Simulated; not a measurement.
# GeCu2Se4ZnPbNiF6, PBE +U: a self-consistent calculation at fixed positions

Program: an electronic-structure code (development build), plane waves with its own PAW datasets. The cell is a stack of two films. It was generated, and needn't be a real material.

## Input

Lengths are in Å, energies in eV and positions fractional. Keys for the starting density, mixing and convergence are left out.

```yaml
crystal:
  lattice:
    - [5.256895, 0.075564, -0.095726]
    - [-2.544978, -5.276573, 0.008817]
    - [-0.166877, 0.065948, 9.626151]
  atoms:
    - { symbol: Ge, position: [0.574487, 0.199402, 0.410422] }
    - { symbol: Cu, position: [0.858516, 0.776021, 0.267974], spin: 1.0 }
    - { symbol: Cu, position: [0.280315, 0.599481, 0.555519], spin: 1.0 }
    - { symbol: Se, position: [0.494179, 0.519465, 0.345717] }
    - { symbol: Se, position: [0.191642, 0.877514, 0.458639] }
    - { symbol: Se, position: [0.02748, 0.731773, 0.038222] }
    - { symbol: Se, position: [0.773474, 0.10987, 0.198145] }
    - { symbol: Zn, position: [0.213191, 0.419848, 0.125769] }
    - { symbol: Pb, position: [0.626382, 0.644925, 0.911875] }
    - { symbol: Ni, position: [0.244165, 0.9614, 0.742876], spin: -2.0 }
    - { symbol: F, position: [0.988541, 0.704644, 0.826209] }
    - { symbol: F, position: [0.066726, 0.179077, 0.698213] }
    - { symbol: F, position: [0.830285, 0.112046, 0.969431] }
    - { symbol: F, position: [0.581059, 0.27539, 0.647107] }
    - { symbol: F, position: [0.43931, 0.773466, 0.76441] }
    - { symbol: F, position: [0.390928, 0.208633, 0.885112] }
kpoints:
  mp_grid: { grid: [4, 4, 2], shift: [0.5, 0.0, 0.0] }
magnetization:
  spin_polarized: true
scf:
  occupations: { method: fermi_dirac, width: 0.027 }
  lower_state_search: "off"
hamiltonian:
  pseudopotentials: { kind: paw }
  xc: pbe
  hubbard:
    projectors: all-electron-ortho-atomic
    sites:
      - { species: Cu, l: d, u: 4.94, j: 0.91 }
      - { species: Ni, l: d, u: 5.67, j: 0.55 }
basis:
  ecutwfc: 420
```

## Result

- Free energy: -65324.7999 eV per cell, -4082.8000 eV per atom (its zero depends on the PAW datasets)
- Energy extrapolated to zero smearing: -65324.7977 eV per cell
- Valence electrons: 202
- k-points at the start of the run: 16
- Spin: collinear

Electrons near each atom are the smooth valence density's integral over a sphere (radii in Å: Ge 1.40, Cu 1.40, Se 1.40, Zn 1.40, Pb 1.40, Ni 1.38, F 0.96). The spheres may overlap, only waves up to 11 Å⁻¹ are summed, and the values aren't ionic charges. The spin moments are the program's own, from other spheres that don't overlap.

| Atom | Electrons | Spin moment, μB |
|---|---|---|
| Ge 1 | 13.35 | 0.00 |
| Cu 2 | 19.30 | -0.01 |
| Cu 3 | 18.57 | -0.01 |
| Se 4 | 15.68 | 0.00 |
| Se 5 | 15.56 | -0.01 |
| Se 6 | 15.36 | 0.00 |
| Se 7 | 15.10 | -0.01 |
| Zn 8 | 11.22 | 0.00 |
| Pb 9 | 12.38 | 0.00 |
| Ni 10 | 18.55 | -1.57 |
| F 11 | 6.91 | -0.03 |
| F 12 | 6.66 | -0.04 |
| F 13 | 6.62 | 0.00 |
| F 14 | 6.62 | -0.03 |
| F 15 | 6.80 | -0.02 |
| F 16 | 6.71 | -0.04 |

Long-wave Fourier components of the smooth valence density, as its integral over the cell times exp(-iG·r), in electrons:

| h k l | d, Å | Re | Im |
|---|---|---|---|
| 0 0 1 | 9.621 | -6.73 | -7.01 |
| 0 1 0 | 5.239 | 5.40 | 28.8 |
| 0 0 2 | 4.810 | -11.6 | 11.2 |
| 1 0 0 | 4.700 | -1.74 | -18.1 |
| 1 -1 0 | 4.695 | 5.80 | -19.3 |
| 0 1 -1 | 4.629 | 3.47 | -9.06 |
| 0 1 1 | 4.573 | 0.95 | 13.1 |
| 1 0 -1 | 4.288 | -12.4 | 32.5 |
| 1 -1 -1 | 4.262 | 0.30 | 19.6 |
| 1 -1 1 | 4.178 | 26.2 | -8.91 |
| 1 0 1 | 4.160 | 61.7 | 16.8 |
| 0 1 -2 | 3.569 | -10.3 | 0.45 |
| 0 1 2 | 3.518 | -31.5 | 6.77 |
| 1 0 -2 | 3.428 | 15.7 | 7.29 |

This state isn't known to be the ground state.
